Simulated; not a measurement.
# Rb2Cl6Pb, PBEsol: a self-consistent calculation at fixed positions

Program: an electronic-structure code (development build), plane waves with its own PAW datasets. The cell is strained, with displaced atoms. It was generated, and needn't be a real material.

## Input

Lengths are in Å, energies in eV and positions fractional. Keys for the starting density, mixing and convergence are left out.

```yaml
crystal:
  lattice:
    - [-0.015106, 5.140174, 5.107012]
    - [5.100433, -0.022885, 5.114791]
    - [5.06775, 5.11527, 0.009798]
  atoms:
    - { symbol: Rb, position: [0.284182, 0.232864, 0.232061] }
    - { symbol: Rb, position: [0.72981, 0.7617, 0.756957] }
    - { symbol: Cl, position: [0.758022, 0.252153, 0.253636] }
    - { symbol: Cl, position: [0.238068, 0.778767, 0.204492] }
    - { symbol: Cl, position: [0.217362, 0.762253, 0.770774] }
    - { symbol: Cl, position: [0.762387, 0.255045, 0.740951] }
    - { symbol: Cl, position: [0.2512, 0.235852, 0.766394] }
    - { symbol: Cl, position: [0.773655, 0.756339, 0.23469] }
    - { symbol: Pb, position: [0.993845, 0.031904, 0.962558] }
kpoints:
  mp_grid: { grid: [3, 3, 3], shift: [0.5, 0.5, 0.5] }
magnetization:
  spin_polarized: false
scf:
  occupations: { method: fermi_dirac, width: 0.0108 }
  lower_state_search: "off"
hamiltonian:
  pseudopotentials: { kind: paw }
  xc: pbesol
basis:
  ecutwfc: 420
```

## Result

- Free energy: -24564.7763 eV per cell, -2729.4196 eV per atom (its zero depends on the PAW datasets)
- Energy extrapolated to zero smearing: -24564.7763 eV per cell
- Valence electrons: 74
- k-points at the start of the run: 14
- Spin: not polarised

Electrons near each atom are the smooth valence density's integral over a sphere (radii in Å: Rb 1.40, Cl 1.28, Pb 1.40). The spheres may overlap, only waves up to 11 Å⁻¹ are summed, and the values aren't ionic charges.

| Atom | Electrons |
|---|---|
| Rb 1 | 7.43 |
| Rb 2 | 7.43 |
| Cl 3 | 6.16 |
| Cl 4 | 6.21 |
| Cl 5 | 6.25 |
| Cl 6 | 6.24 |
| Cl 7 | 6.24 |
| Cl 8 | 6.18 |
| Pb 9 | 12.24 |

Long-wave Fourier components of the smooth valence density, as the integral over the cell of the density times exp(-iG·r), in electrons:

| h k l | d, Å | Re | Im |
|---|---|---|---|
| 0 1 0 | 5.927 | 14.5 | -2.21 |
| 1 0 0 | 5.915 | 12.3 | 0.58 |
| 1 1 1 | 5.892 | 12.7 | 0.83 |
| 0 0 1 | 5.877 | 15.3 | 2.67 |
| 1 0 1 | 5.139 | 8.80 | 0.29 |
| 1 1 0 | 5.106 | 8.68 | -1.63 |
| 0 1 1 | 5.091 | 9.01 | 2.02 |
| 1 -1 0 | 3.634 | 9.79 | -1.38 |
| 2 1 1 | 3.623 | 10.1 | 1.55 |
| 0 1 -1 | 3.621 | 9.92 | -1.50 |
| 1 2 1 | 3.612 | 9.98 | -0.15 |
| 1 1 2 | 3.600 | 10.1 | 1.65 |
| 1 0 -1 | 3.599 | 9.80 | -4.65 |
| 1 -1 1 | 3.103 | 4.79 | 2.93 |

This state isn't known to be the ground state.
